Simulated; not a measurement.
# Ba3MgTa2O9, r2SCAN: a self-consistent calculation at fixed positions

Program: an electronic-structure code (development build), plane waves with its own PAW datasets. The cell is disordered. It was generated, and needn't be a real material.

## Input

Lengths are in Å, energies in eV and positions fractional. Keys for the starting density, mixing and convergence are left out.

```yaml
crystal:
  lattice:
    - [6.234241, 0.233636, 0.217159]
    - [0.413785, 5.18153, -1.155269]
    - [0.782923, -0.62251, 6.986664]
  atoms:
    - { symbol: Ba, position: [0.775889, 0.64819, 0.051753] }
    - { symbol: Ba, position: [0.248667, 0.430063, 0.693173] }
    - { symbol: Ba, position: [0.195636, 0.811107, 0.386835] }
    - { symbol: Mg, position: [0.463822, 0.156767, 0.228531] }
    - { symbol: Ta, position: [0.995287, 0.028844, 0.845952] }
    - { symbol: Ta, position: [0.024945, 0.278657, 0.252379] }
    - { symbol: O, position: [0.667756, 0.43102, 0.317434] }
    - { symbol: O, position: [0.522745, 0.649322, 0.516241] }
    - { symbol: O, position: [0.850525, 0.437949, 0.577552] }
    - { symbol: O, position: [0.159339, 0.796737, 0.029926] }
    - { symbol: O, position: [0.644712, 0.403221, 0.735598] }
    - { symbol: O, position: [0.385409, 0.889407, 0.712676] }
    - { symbol: O, position: [0.516809, 0.00018, 0.526605] }
    - { symbol: O, position: [0.741097, 0.777075, 0.449273] }
    - { symbol: O, position: [0.766952, 0.748218, 0.719766] }
kpoints:
  mp_grid: { grid: [3, 4, 3], shift: [0.5, 0.5, 0.5] }
magnetization:
  spin_polarized: false
scf:
  occupations: { method: fermi_dirac, width: 0.0287 }
  lower_state_search: "off"
hamiltonian:
  pseudopotentials: { kind: paw }
  xc: r2scan
basis:
  ecutwfc: 500
```

## Result

- Free energy: -44795.8758 eV per cell, -2986.3917 eV per atom (its zero depends on the PAW datasets)
- Energy extrapolated to zero smearing: -44795.8598 eV per cell
- Valence electrons: 120
- k-points at the start of the run: 18
- Spin: not polarised

Electrons near each atom are the smooth valence density's integral over a sphere (radii in Å: Ba 1.40, Mg 1.40, Ta 1.40, O 0.95). The spheres may overlap, only waves up to 11 Å⁻¹ are summed, and the values aren't ionic charges.

| Atom | Electrons |
|---|---|
| Ba 1 | 7.60 |
| Ba 2 | 7.57 |
| Ba 3 | 7.64 |
| Mg 4 | 9.16 |
| Ta 5 | 11.07 |
| Ta 6 | 11.14 |
| O 7 | 5.71 |
| O 8 | 5.65 |
| O 9 | 5.55 |
| O 10 | 5.61 |
| O 11 | 5.50 |
| O 12 | 5.56 |
| O 13 | 5.56 |
| O 14 | 5.52 |
| O 15 | 5.54 |

Long-wave Fourier components of the smooth valence density, as its integral over the cell times exp(-iG·r), in electrons:

| h k l | d, Å | Re | Im |
|---|---|---|---|
| 0 0 1 | 6.638 | -14.9 | 1.63 |
| 1 0 0 | 6.103 | 1.61 | 7.30 |
| 0 1 0 | 5.030 | -0.31 | 5.97 |
| 1 0 1 | 4.965 | 14.1 | -4.22 |
| 0 1 -1 | 4.793 | 18.5 | -4.30 |
| 1 1 0 | 4.219 | -2.55 | -17.8 |
| 1 0 -1 | 4.134 | 18.8 | -5.60 |
| 1 1 -1 | 3.802 | 8.97 | 1.36 |
| 1 -1 1 | 3.738 | 0.41 | 2.80 |
| 1 -1 0 | 3.615 | 3.19 | -11.5 |
| 0 1 1 | 3.516 | -5.04 | -1.92 |
| 1 1 1 | 3.360 | 9.11 | 13.2 |
| 0 0 2 | 3.319 | -12.9 | -2.35 |
| 0 1 -2 | 3.280 | 1.56 | 15.8 |

This state isn't known to be the ground state.
